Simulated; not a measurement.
# PtAl3, PBE: a self-consistent calculation at fixed positions

Program: an electronic-structure code (development build), plane waves with its own PAW datasets. The cell is a known structure type with other elements put in, then strained and with its atoms displaced. It was generated, and needn't be a real material.

## Input

Lengths are in Å, energies in eV and positions fractional. Keys for the starting density, mixing and convergence are left out.

```yaml
crystal:
  lattice:
    - [4.06334, 0.063728, 0.013585]
    - [0.063728, 4.124583, 0.097208]
    - [0.013585, 0.097208, 4.057909]
  atoms:
    - { symbol: Pt, position: [0.971459, 0.938407, 0.978676] }
    - { symbol: Al, position: [0.021983, 0.488666, 0.490195] }
    - { symbol: Al, position: [0.603315, 0.007774, 0.507543] }
    - { symbol: Al, position: [0.456967, 0.505328, 0.949395] }
kpoints:
  mp_grid: { grid: [5, 5, 5], shift: [0.5, 0.0, 0.5] }
magnetization:
  spin_polarized: false
scf:
  occupations: { method: fermi_dirac }
  lower_state_search: "off"
hamiltonian:
  pseudopotentials: { kind: paw }
  xc: pbe
basis:
  ecutwfc: 420
```

## Result

- Free energy: -14136.7457 eV per cell, -3534.1864 eV per atom (its zero depends on the PAW datasets)
- Energy extrapolated to zero smearing: -14136.7160 eV per cell
- Valence electrons: 27
- k-points at the start of the run: 63
- Spin: not polarised

Electrons near each atom are the smooth valence density's integral over a sphere (radii in Å: Pt 1.40, Al 1.40). The spheres may overlap, only waves up to 11 Å⁻¹ are summed, and the values aren't ionic charges.

| Atom | Electrons |
|---|---|
| Pt 1 | 17.07 |
| Al 2 | 2.13 |
| Al 3 | 2.23 |
| Al 4 | 2.10 |

Long-wave Fourier components of the smooth valence density, as its integral over the cell times exp(-iG·r), in electrons:

| h k l | d, Å | Re | Im |
|---|---|---|---|
| 0 1 0 | 4.120 | 11.4 | 5.05 |
| 1 0 0 | 4.062 | 12.4 | 2.68 |
| 0 0 1 | 4.054 | 12.1 | 2.20 |
| 0 1 1 | 2.961 | 8.89 | 5.36 |
| 1 1 0 | 2.938 | 8.65 | 6.25 |
| 1 0 1 | 2.878 | 9.51 | 2.74 |
| 1 0 -1 | 2.861 | 9.92 | 0.34 |
| 1 -1 0 | 2.849 | 9.81 | -1.68 |
| 0 1 -1 | 2.824 | 9.62 | 2.75 |
| 1 1 1 | 2.423 | 6.58 | 5.49 |
| 1 -1 -1 | 2.363 | 7.78 | -2.78 |
| 1 1 -1 | 2.337 | 7.31 | 3.37 |
| 1 -1 1 | 2.300 | 7.74 | -0.57 |
| 0 2 0 | 2.060 | 4.36 | 4.62 |

This state isn't known to be the ground state.
